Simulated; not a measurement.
# H4K2N2, PBE: a self-consistent calculation at fixed positions

Program: an electronic-structure code (development build), plane waves with its own PAW datasets. The cell is strained, with displaced atoms. It was generated, and needn't be a real material.

## Input

Lengths are in Å, energies in eV and positions fractional. Keys for the starting density, mixing and convergence are left out.

```yaml
crystal:
  lattice:
    - [4.558411, 0.037977, 0.032628]
    - [0.032329, 3.975948, -0.013415]
    - [-0.581039, -0.026482, 6.21618]
  atoms:
    - { symbol: H, position: [0.279574, 0.037678, 0.879584] }
    - { symbol: H, position: [0.704763, 0.537942, 0.12547] }
    - { symbol: H, position: [0.718253, 0.957549, 0.124592] }
    - { symbol: H, position: [0.288147, 0.458808, 0.885598] }
    - { symbol: K, position: [0.231028, 0.244269, 0.296257] }
    - { symbol: K, position: [0.775503, 0.761509, 0.698806] }
    - { symbol: "N", position: [0.29582, 0.250195, 0.773822] }
    - { symbol: "N", position: [0.70913, 0.752587, 0.222041] }
kpoints:
  mp_grid: { grid: [4, 5, 3], shift: [0.0, 0.5, 0.5] }
magnetization:
  spin_polarized: false
scf:
  occupations: { method: fermi_dirac }
  lower_state_search: "off"
hamiltonian:
  pseudopotentials: { kind: paw }
  xc: pbe
basis:
  ecutwfc: 420
```

## Result

- Free energy: -3909.5940 eV per cell, -488.6992 eV per atom (its zero depends on the PAW datasets)
- Energy extrapolated to zero smearing: -3909.5940 eV per cell
- Valence electrons: 32
- k-points at the start of the run: 31
- Spin: not polarised

Electrons near each atom are the smooth valence density's integral over a sphere (radii in Å: H 0.66, K 1.40, N 1.02). The spheres may overlap, only waves up to 11 Å⁻¹ are summed, and the values aren't ionic charges.

| Atom | Electrons |
|---|---|
| H 1 | 0.87 |
| H 2 | 0.94 |
| H 3 | 0.97 |
| H 4 | 0.87 |
| K 5 | 7.84 |
| K 6 | 7.83 |
| N 7 | 5.04 |
| N 8 | 5.15 |

Long-wave Fourier components of the smooth valence density, as its integral over the cell times exp(-iG·r), in electrons:

| h k l | d, Å | Re | Im |
|---|---|---|---|
| 0 0 1 | 6.220 | -0.58 | -0.11 |
| 1 0 0 | 4.541 | -1.21 | 0.00 |
| 0 1 0 | 3.975 | 0.74 | 0.03 |
| 1 0 -1 | 3.828 | 0.47 | -0.26 |
| 1 0 1 | 3.526 | -2.95 | 0.02 |
| 0 1 -1 | 3.360 | 2.08 | -0.21 |
| 0 1 1 | 3.339 | -2.44 | 0.08 |
| 0 0 2 | 3.110 | -15.5 | -0.44 |
| 1 1 0 | 3.015 | -17.4 | 0.54 |
| 1 -1 0 | 2.968 | 17.4 | -0.06 |
| 1 1 -1 | 2.782 | 4.98 | -0.29 |
| 1 -1 -1 | 2.733 | -4.03 | 0.14 |
| 1 0 -2 | 2.675 | -8.45 | 0.20 |
| 1 1 1 | 2.649 | -1.91 | 0.04 |

This state isn't known to be the ground state.
